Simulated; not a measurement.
# Co2MnGa, PBE0: a self-consistent calculation at fixed positions

Program: an electronic-structure code (development build), plane waves with its own PAW datasets. The cell is a known structure type with other elements put in, at an estimated volume. It was generated, and needn't be a real material.

## Input

Lengths are in Å, energies in eV and positions fractional. Keys for the starting density, mixing and convergence are left out.

```yaml
crystal:
  lattice:
    - [0.0, 2.897481, 2.897481]
    - [2.897481, 0.0, 2.897481]
    - [2.897481, 2.897481, 0.0]
  atoms:
    - { symbol: Co, position: [0.25, 0.25, 0.25] }
    - { symbol: Co, position: [0.75, 0.75, 0.75] }
    - { symbol: Mn, position: [0.5, 0.5, 0.5] }
    - { symbol: Ga, position: [0.0, 0.0, 0.0] }
kpoints:
  mp_grid: { grid: [3, 3, 3], shift: [0, 0, 0] }
magnetization:
  spin_polarized: false
scf:
  occupations: { method: fermi_dirac }
hamiltonian:
  pseudopotentials: { kind: paw }
  xc: pbe0
basis:
  ecutwfc: 420
```

## Result

The hybrid ran on the mesh above. Its free energy and density were then corrected to a 5×5×5 mesh, by adding the change that a PBE run showed between the two meshes.

- Free energy: -17926.3084 eV per cell, -4481.5771 eV per atom (its zero depends on the PAW datasets)
- Valence electrons: 62
- k-points at the start of the run: 4
- Spin: not polarised

Electrons near each atom are the smooth valence density's integral over a sphere (radii in Å: Co 1.39, Mn 1.40, Ga 1.40). The spheres may overlap, only waves up to 11 Å⁻¹ are summed, and the values aren't ionic charges.

| Atom | Electrons |
|---|---|
| Co 1 | 16.77 |
| Co 2 | 16.77 |
| Mn 3 | 14.52 |
| Ga 4 | 12.29 |

Long-wave Fourier components of the smooth valence density, as its integral over the cell times exp(-iG·r), in electrons:

| h k l | d, Å | Re | Im |
|---|---|---|---|
| 0 0 1 | 3.346 | -1.45 | 0.00 |
| 0 1 0 | 3.346 | -1.45 | 0.00 |
| 1 0 0 | 3.346 | -1.45 | 0.00 |
| 1 1 1 | 3.346 | -1.45 | 0.00 |
| 0 1 1 | 2.897 | -5.72 | 0.00 |
| 1 0 1 | 2.897 | -5.72 | 0.00 |
| 1 1 0 | 2.897 | -5.72 | 0.00 |
| 1 2 1 | 2.049 | 34.2 | 0.00 |
| 2 1 1 | 2.049 | 34.2 | 0.00 |
| 0 1 -1 | 2.049 | 34.2 | 0.00 |
| 1 0 -1 | 2.049 | 34.2 | 0.00 |
| 1 1 2 | 2.049 | 34.2 | 0.00 |
| 1 -1 0 | 2.049 | 34.2 | 0.00 |
| 0 1 2 | 1.747 | -0.22 | 0.00 |

This state isn't known to be the ground state.
